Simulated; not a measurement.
# Pd3Co3Mg3, PBE: a self-consistent calculation at fixed positions

Program: an electronic-structure code (development build), plane waves with its own PAW datasets. The cell is a known structure type with other elements put in, at an estimated volume. It was generated, and needn't be a real material.

## Input

Lengths are in Å, energies in eV and positions fractional. Keys for the starting density, mixing and convergence are left out.

```yaml
crystal:
  lattice:
    - [6.705133, 0.0, 0.0]
    - [-3.352566, 5.806819, 0.0]
    - [0.0, 0.0, 3.612244]
  atoms:
    - { symbol: Pd, position: [0.3333, 0.6667, 0.5] }
    - { symbol: Pd, position: [0.6667, 0.3333, 0.5] }
    - { symbol: Co, position: [0.41365, 0.0, 0.0] }
    - { symbol: Co, position: [0.58635, 0.58635, 0.0] }
    - { symbol: Co, position: [0.0, 0.41365, 0.0] }
    - { symbol: Pd, position: [0.0, 0.0, 0.0] }
    - { symbol: Mg, position: [0.7574, 0.0, 0.5] }
    - { symbol: Mg, position: [0.2426, 0.2426, 0.5] }
    - { symbol: Mg, position: [0.0, 0.7574, 0.5] }
kpoints:
  mp_grid: { grid: [3, 3, 5], shift: [0.0, 0.0, 0.5] }
magnetization:
  spin_polarized: false
scf:
  occupations: { method: fermi_dirac }
  lower_state_search: "off"
hamiltonian:
  pseudopotentials: { kind: paw }
  xc: pbe
basis:
  ecutwfc: 420
```

## Result

- Free energy: -42065.7240 eV per cell, -4673.9693 eV per atom (its zero depends on the PAW datasets)
- Energy extrapolated to zero smearing: -42065.4372 eV per cell
- Valence electrons: 135
- k-points at the start of the run: 12
- Spin: not polarised

Electrons near each atom are the smooth valence density's integral over a sphere (radii in Å: Pd 1.40, Co 1.39, Mg 1.40). The spheres may overlap, only waves up to 11 Å⁻¹ are summed, and the values aren't ionic charges.

| Atom | Electrons |
|---|---|
| Pd 1 | 17.37 |
| Pd 2 | 17.37 |
| Co 3 | 16.26 |
| Co 4 | 16.26 |
| Co 5 | 16.26 |
| Pd 6 | 17.62 |
| Mg 7 | 9.39 |
| Mg 8 | 9.39 |
| Mg 9 | 9.39 |

Long-wave Fourier components of the smooth valence density, as its integral over the cell times exp(-iG·r), in electrons:

| h k l | d, Å | Re | Im |
|---|---|---|---|
| 1 0 0 | 5.807 | -1.39 | 0.00 |
| 0 1 0 | 5.807 | -1.39 | 0.00 |
| 1 -1 0 | 5.807 | -1.40 | 0.00 |
| 0 0 1 | 3.612 | 4.77 | 0.00 |
| 1 1 0 | 3.353 | 14.6 | -11.2 |
| 2 -1 0 | 3.353 | 14.6 | 11.2 |
| 1 -2 0 | 3.353 | 14.6 | -11.2 |
| 1 0 1 | 3.067 | 6.80 | 0.00 |
| 1 0 -1 | 3.067 | 6.80 | 0.00 |
| 0 1 1 | 3.067 | 6.80 | 0.00 |
| 0 1 -1 | 3.067 | 6.80 | 0.00 |
| 1 -1 1 | 3.067 | 6.82 | 0.00 |
| 1 -1 -1 | 3.067 | 6.82 | 0.00 |
| 2 0 0 | 2.903 | 17.0 | 0.00 |

This state isn't known to be the ground state.
